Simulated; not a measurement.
# C4Ni4, PBEsol +U: a self-consistent calculation at fixed positions

Program: an electronic-structure code (development build), plane waves with its own PAW datasets. The cell is a known structure type with other elements put in, at an estimated volume. It was generated, and needn't be a real material.

## Input

Lengths are in Å, energies in eV and positions fractional. Keys for the starting density, mixing and convergence are left out.

```yaml
crystal:
  lattice:
    - [2.557594, 3.838169, 0.0]
    - [2.557594, -3.838169, 0.0]
    - [0.0, 0.0, -3.706555]
  atoms:
    - { symbol: C, position: [0.368, 0.632, 0.75] }
    - { symbol: C, position: [0.632, 0.368, 0.25] }
    - { symbol: Ni, position: [0.3, 0.124, 0.75] }
    - { symbol: Ni, position: [0.7, 0.876, 0.25] }
    - { symbol: Ni, position: [0.124, 0.3, 0.25] }
    - { symbol: Ni, position: [0.876, 0.7, 0.75] }
    - { symbol: C, position: [0.814, 0.186, 0.75] }
    - { symbol: C, position: [0.186, 0.814, 0.25] }
kpoints:
  mp_grid: { grid: [4, 4, 5], shift: [0.0, 0.0, 0.0] }
magnetization:
  spin_polarized: true
  magnetic_field: 138.35
scf:
  occupations: { method: tetrahedron }
hamiltonian:
  pseudopotentials: { kind: paw }
  xc: pbesol
  hubbard:
    projectors: all-electron-ortho-atomic
    sites: [{ species: Ni, l: d, u_eff: 2.41 }]
basis:
  ecutwfc: 420
```

## Result

- Free energy: -24186.8927 eV per cell, -3023.3616 eV per atom (its zero depends on the PAW datasets)
- Valence electrons: 88
- k-points at the start of the run: 21
- Spin: collinear
- Total spin moment of the cell: about 0.1 μB

Electrons near each atom are the smooth valence density's integral over a sphere (radii in Å: C 1.06, Ni 1.38). The spheres may overlap, only waves up to 11 Å⁻¹ are summed, and the values aren't ionic charges. The spin moments are the program's own, from other spheres that don't overlap.

| Atom | Electrons | Spin moment, μB |
|---|---|---|
| C 1 | 3.31 | 0.00 |
| C 2 | 3.31 | 0.00 |
| Ni 3 | 18.18 | 0.03 |
| Ni 4 | 18.18 | 0.03 |
| Ni 5 | 18.18 | 0.03 |
| Ni 6 | 18.18 | 0.03 |
| C 7 | 3.41 | 0.01 |
| C 8 | 3.41 | 0.01 |

Long-wave Fourier components of the smooth valence density, as its integral over the cell times exp(-iG·r), in electrons:

| h k l | d, Å | Re | Im |
|---|---|---|---|
| 0 1 0 | 4.257 | 10.8 | 0.00 |
| 1 0 0 | 4.257 | 10.8 | 0.00 |
| 1 -1 0 | 3.838 | 22.6 | 0.00 |
| 0 1 1 | 2.795 | -5.79 | 0.00 |
| 0 1 -1 | 2.795 | 5.79 | 0.00 |
| 1 0 1 | 2.795 | 5.79 | 0.00 |
| 1 0 -1 | 2.795 | -5.79 | 0.00 |
| 1 -1 1 | 2.666 | 39.3 | 0.00 |
| 1 -1 -1 | 2.666 | -39.3 | 0.00 |
| 1 1 0 | 2.558 | -37.3 | 0.00 |
| 1 -2 0 | 2.288 | -1.39 | 0.00 |
| 2 -1 0 | 2.288 | -1.39 | 0.00 |
| 0 2 0 | 2.128 | -19.5 | 0.00 |
| 2 0 0 | 2.128 | -19.5 | 0.00 |

This state isn't known to be the ground state.
